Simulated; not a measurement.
# Co6Si2B8, a composed functional: a self-consistent calculation at fixed positions

Program: an electronic-structure code (development build), plane waves with its own PAW datasets. The cell is a known structure type with other elements put in, then strained and with its atoms displaced. It was generated, and needn't be a real material.

## Input

Lengths are in Å, energies in eV and positions fractional. Keys for the starting density, mixing and convergence are left out.

```yaml
crystal:
  lattice:
    - [7.173654, 0.170692, 0.238175]
    - [-3.439003, 5.84894, -0.119589]
    - [0.110032, -0.000268, 3.207686]
  atoms:
    - { symbol: Co, position: [0.062806, 0.30217, 0.250754] }
    - { symbol: Co, position: [0.763678, 0.052842, 0.72878] }
    - { symbol: Co, position: [0.679542, 0.771726, 0.283924] }
    - { symbol: Co, position: [0.924364, 0.659599, 0.741002] }
    - { symbol: Co, position: [0.232405, 0.912577, 0.267702] }
    - { symbol: Co, position: [0.300313, 0.232049, 0.750448] }
    - { symbol: Si, position: [0.332378, 0.686656, 0.710421] }
    - { symbol: Si, position: [0.660161, 0.323735, 0.224691] }
    - { symbol: B, position: [0.989606, 0.999275, 0.998393] }
    - { symbol: B, position: [0.000355, 0.024611, 0.497143] }
    - { symbol: B, position: [0.400857, 0.446416, 0.20334] }
    - { symbol: B, position: [0.949544, 0.397516, 0.786504] }
    - { symbol: B, position: [0.535292, 0.914453, 0.20659] }
    - { symbol: B, position: [0.592948, 0.545139, 0.806603] }
    - { symbol: B, position: [0.051302, 0.616186, 0.249734] }
    - { symbol: B, position: [0.457486, 0.046933, 0.715688] }
kpoints:
  mp_grid: { grid: [3, 3, 6], shift: [0.5, 0.5, 0.0] }
magnetization:
  spin_polarized: false
scf:
  occupations: { method: gaussian, width: 0.1733 }
  lower_state_search: "off"
hamiltonian:
  pseudopotentials: { kind: paw }
  xc: { exchange: r2scan, correlation: pbesol }
basis:
  ecutwfc: 500
```

## Result

- Free energy: -33347.9695 eV per cell, -2084.2481 eV per atom (its zero depends on the PAW datasets)
- Energy extrapolated to zero smearing: -33347.9164 eV per cell
- Valence electrons: 134
- k-points at the start of the run: 28
- Spin: not polarised

Electrons near each atom are the smooth valence density's integral over a sphere (radii in Å: Co 1.39, Si 1.40, B 1.15). The spheres may overlap, only waves up to 11 Å⁻¹ are summed, and the values aren't ionic charges.

| Atom | Electrons |
|---|---|
| Co 1 | 17.79 |
| Co 2 | 17.84 |
| Co 3 | 17.89 |
| Co 4 | 17.75 |
| Co 5 | 17.69 |
| Co 6 | 17.60 |
| Si 7 | 3.67 |
| Si 8 | 3.44 |
| B 9 | 3.61 |
| B 10 | 3.86 |
| B 11 | 3.20 |
| B 12 | 3.27 |
| B 13 | 3.44 |
| B 14 | 3.16 |
| B 15 | 3.53 |
| B 16 | 3.11 |

Long-wave Fourier components of the smooth valence density, as its integral over the cell times exp(-iG·r), in electrons:

| h k l | d, Å | Re | Im |
|---|---|---|---|
| 1 0 0 | 6.263 | 17.8 | 0.35 |
| 1 -1 0 | 5.998 | 14.4 | 3.64 |
| 0 1 0 | 5.929 | 17.1 | 1.69 |
| 2 -1 0 | 3.577 | -33.3 | -0.71 |
| 1 1 0 | 3.534 | -29.9 | -3.57 |
| 1 -2 0 | 3.391 | -23.5 | 11.6 |
| 0 0 1 | 3.202 | -5.43 | 0.17 |
| 2 0 0 | 3.131 | -19.3 | -1.39 |
| 2 -2 0 | 2.999 | -23.9 | 10.5 |
| 0 2 0 | 2.965 | -18.1 | 0.48 |
| 1 0 1 | 2.920 | -12.8 | -1.67 |
| 1 -1 1 | 2.895 | 12.9 | 0.00 |
| 0 1 -1 | 2.821 | -16.5 | -1.69 |
| 0 1 1 | 2.814 | 9.27 | -4.99 |

This state isn't known to be the ground state.
